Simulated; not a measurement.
# InBaGeH, a composed functional: a self-consistent calculation at fixed positions

Program: an electronic-structure code (development build), plane waves with its own PAW datasets. The cell is a known structure type with other elements put in, at an estimated volume. It was generated, and needn't be a real material.

## Input

Lengths are in Å, energies in eV and positions fractional. Keys for the starting density, mixing and convergence are left out.

```yaml
crystal:
  lattice:
    - [2.234046, 3.869476, 0.0]
    - [-2.234046, 3.869476, 0.0]
    - [0.0, 0.0, 5.379823]
  atoms:
    - { symbol: In, position: [0.6667, 0.6666, 0.5506] }
    - { symbol: Ba, position: [0.0, 0.0, 0.0] }
    - { symbol: Ge, position: [0.3333, 0.3334, 0.4463] }
    - { symbol: H, position: [0.6667, 0.6666, 0.883] }
kpoints:
  mp_grid: { grid: [5, 5, 4], shift: [0.0, 0.0, 0.0] }
magnetization:
  spin_polarized: false
scf:
  occupations: { method: fermi_dirac, width: 0.0581 }
  lower_state_search: "off"
hamiltonian:
  pseudopotentials: { kind: paw }
  xc:
    exchange: { pbe: { weight: 1.0, kappa: 0.895, mu: 0.1478 } }
    correlation: { pbe: { weight: 1.0, beta: 0.0485 } }
basis:
  ecutwfc: 420
```

## Result

- Free energy: -15716.7765 eV per cell, -3929.1941 eV per atom (its zero depends on the PAW datasets)
- Energy extrapolated to zero smearing: -15716.7760 eV per cell
- Valence electrons: 38
- k-points at the start of the run: 33
- Spin: not polarised

Electrons near each atom are the smooth valence density's integral over a sphere (radii in Å: In 1.40, Ba 1.40, Ge 1.40, H 0.66). The spheres may overlap, only waves up to 11 Å⁻¹ are summed, and the values aren't ionic charges.

| Atom | Electrons |
|---|---|
| In 1 | 11.70 |
| Ba 2 | 7.34 |
| Ge 3 | 12.98 |
| H 4 | 0.68 |

Long-wave Fourier components of the smooth valence density, as its integral over the cell times exp(-iG·r), in electrons:

| h k l | d, Å | Re | Im |
|---|---|---|---|
| 0 0 1 | 5.380 | -14.3 | -0.14 |
| 0 1 0 | 3.869 | -5.57 | -0.98 |
| 1 1 0 | 3.869 | -5.56 | 0.98 |
| 1 0 0 | 3.869 | -5.56 | -0.98 |
| 0 1 1 | 3.141 | 6.41 | 2.34 |
| 0 1 -1 | 3.141 | 17.3 | 1.97 |
| 1 1 1 | 3.141 | 17.3 | -1.97 |
| 1 1 -1 | 3.141 | 6.39 | -2.34 |
| 1 0 1 | 3.141 | 6.39 | 2.34 |
| 1 0 -1 | 3.141 | 17.3 | 1.97 |
| 0 0 2 | 2.690 | 15.2 | 2.25 |
| 1 2 0 | 2.234 | 15.5 | 0.00 |
| 1 -1 0 | 2.234 | 15.5 | 0.00 |
| 2 1 0 | 2.234 | 15.5 | 0.00 |

This state isn't known to be the ground state.
